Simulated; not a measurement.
# Pb2Bi2Cl2O4, PBE: a self-consistent calculation at fixed positions

Program: an electronic-structure code (development build), plane waves with its own PAW datasets. The cell is strained, with displaced atoms. It was generated, and needn't be a real material.

## Input

Lengths are in Å, energies in eV and positions fractional. Keys for the starting density, mixing and convergence are left out.

```yaml
crystal:
  lattice:
    - [-5.592384, 0.025762, -0.100303]
    - [0.025524, -5.503226, 0.085822]
    - [2.906932, -0.108517, 6.272793]
  atoms:
    - { symbol: Pb, position: [0.370057, 0.748139, 0.777185], spin: 0.1 }
    - { symbol: Pb, position: [0.618436, 0.248527, 0.239325], spin: 0.1 }
    - { symbol: Bi, position: [0.077931, 0.750475, 0.177587], spin: 0.1 }
    - { symbol: Bi, position: [0.911325, 0.246535, 0.819083], spin: 0.1 }
    - { symbol: Cl, position: [0.752429, 0.739851, 0.504599], spin: 0.1 }
    - { symbol: Cl, position: [0.24296, 0.247973, 0.492473], spin: 0.1 }
    - { symbol: O, position: [0.765202, 0.997226, 0.008364], spin: 0.1 }
    - { symbol: O, position: [0.25066, 0.504421, 0.004306], spin: 0.1 }
    - { symbol: O, position: [0.26303, 0.998019, 0.005435], spin: 0.1 }
    - { symbol: O, position: [0.740174, 0.492128, 0.001719], spin: 0.1 }
kpoints:
  mp_grid: { grid: [4, 3, 3], shift: [0.5, 0.0, 0.5] }
magnetization:
  spin_polarized: true
scf:
  occupations: { method: fermi_dirac, width: 0.0772 }
hamiltonian:
  pseudopotentials: { kind: paw }
  xc: pbe
basis:
  ecutwfc: 420
total_charge: -1.0
```

## Result

- Free energy: -53026.0162 eV per cell, -5302.6016 eV per atom (its zero depends on the PAW datasets)
- Energy extrapolated to zero smearing: -53025.9933 eV per cell
- Valence electrons: 97
- k-points at the start of the run: 18
- Spin: collinear, with every site's spin moment under 0.01 μB

Electrons near each atom are the smooth valence density's integral over a sphere (radii in Å: Pb 1.40, Bi 1.40, Cl 1.28, O 0.95). The spheres may overlap, only waves up to 11 Å⁻¹ are summed, and the values aren't ionic charges.

| Atom | Electrons |
|---|---|
| Pb 1 | 11.96 |
| Pb 2 | 11.94 |
| Bi 3 | 12.86 |
| Bi 4 | 12.78 |
| Cl 5 | 6.23 |
| Cl 6 | 6.23 |
| O 7 | 5.68 |
| O 8 | 5.65 |
| O 9 | 5.65 |
| O 10 | 5.63 |

Long-wave Fourier components of the smooth valence density, as its integral over the cell times exp(-iG·r), in electrons:

| h k l | d, Å | Re | Im |
|---|---|---|---|
| 0 0 1 | 6.217 | 24.1 | -0.85 |
| 0 1 0 | 5.501 | -0.03 | 0.04 |
| 1 0 -1 | 5.167 | 1.85 | -1.05 |
| 1 0 0 | 5.032 | 4.52 | 0.09 |
| 0 1 1 | 4.184 | -0.72 | 0.95 |
| 0 1 -1 | 4.059 | 1.35 | 1.50 |
| 1 -1 -1 | 3.805 | 13.2 | 1.31 |
| 1 1 -1 | 3.728 | -12.2 | -1.02 |
| 1 1 0 | 3.722 | 14.2 | 0.53 |
| 1 -1 0 | 3.704 | -13.0 | -0.77 |
| 1 0 -2 | 3.388 | 5.25 | 1.19 |
| 1 0 1 | 3.274 | 7.79 | -0.27 |
| 0 0 2 | 3.109 | 0.57 | 0.32 |
| 1 -1 -2 | 2.924 | 33.8 | 1.33 |

This state isn't known to be the ground state.
